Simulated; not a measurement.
# Cs2PtCl6, HSE06: a self-consistent calculation at fixed positions

Program: an electronic-structure code (development build), plane waves with its own PAW datasets. The cell is strained, with displaced atoms. It was generated, and needn't be a real material.

## Input

Lengths are in Å, energies in eV and positions fractional. Keys for the starting density, mixing and convergence are left out.

```yaml
crystal:
  lattice:
    - [0.049766, 5.135277, 5.163541]
    - [5.247317, 0.007331, 5.205976]
    - [5.207569, 5.137965, 0.047078]
  atoms:
    - { symbol: Cs, position: [0.267643, 0.253884, 0.248814] }
    - { symbol: Cs, position: [0.742012, 0.769143, 0.744021] }
    - { symbol: Pt, position: [0.986043, 0.978451, 0.986798] }
    - { symbol: Cl, position: [0.749582, 0.25862, 0.239436] }
    - { symbol: Cl, position: [0.273899, 0.744367, 0.247933] }
    - { symbol: Cl, position: [0.229172, 0.79938, 0.718472] }
    - { symbol: Cl, position: [0.749996, 0.228102, 0.74439] }
    - { symbol: Cl, position: [0.241025, 0.291256, 0.77479] }
    - { symbol: Cl, position: [0.763179, 0.761326, 0.23907] }
kpoints:
  mp_grid: { grid: [2, 2, 2], shift: [0, 0, 0] }
magnetization:
  spin_polarized: false
scf:
  occupations: { method: fermi_dirac }
hamiltonian:
  pseudopotentials: { kind: paw }
  xc: hse06
basis:
  ecutwfc: 420
```

## Result

The hybrid ran on the mesh above. Its free energy and density were then corrected to a 3×3×3 mesh, by adding the change that a PBE run showed between the two meshes.

- Free energy: -30366.2545 eV per cell, -3374.0283 eV per atom (its zero depends on the PAW datasets)
- Valence electrons: 78
- k-points at the start of the run: 8
- Spin: not polarised

Electrons near each atom are the smooth valence density's integral over a sphere (radii in Å: Cs 1.40, Pt 1.40, Cl 1.28). The spheres may overlap, only waves up to 11 Å⁻¹ are summed, and the values aren't ionic charges.

| Atom | Electrons |
|---|---|
| Cs 1 | 6.70 |
| Cs 2 | 6.69 |
| Pt 3 | 16.60 |
| Cl 4 | 6.10 |
| Cl 5 | 6.08 |
| Cl 6 | 6.19 |
| Cl 7 | 6.13 |
| Cl 8 | 6.10 |
| Cl 9 | 6.22 |

Long-wave Fourier components of the smooth valence density, as the integral over the cell of the density times exp(-iG·r), in electrons:

| h k l | d, Å | Re | Im |
|---|---|---|---|
| 1 1 1 | 6.004 | 12.1 | 4.58 |
| 0 1 0 | 5.993 | 16.9 | 1.84 |
| 0 0 1 | 5.932 | 15.7 | 1.08 |
| 1 0 0 | 5.928 | 15.0 | 1.36 |
| 0 1 1 | 5.202 | 13.1 | 3.31 |
| 1 1 0 | 5.161 | 13.6 | 5.37 |
| 1 0 1 | 5.133 | 13.5 | 4.72 |
| 1 2 1 | 3.696 | 11.4 | 9.96 |
| 1 1 2 | 3.657 | 10.5 | 0.21 |
| 1 -1 0 | 3.650 | 12.0 | 0.36 |
| 2 1 1 | 3.641 | 11.0 | 7.07 |
| 0 1 -1 | 3.638 | 11.2 | -2.21 |
| 1 0 -1 | 3.632 | 11.8 | -0.91 |
| 1 2 2 | 3.148 | 5.30 | 6.38 |

This state isn't known to be the ground state.
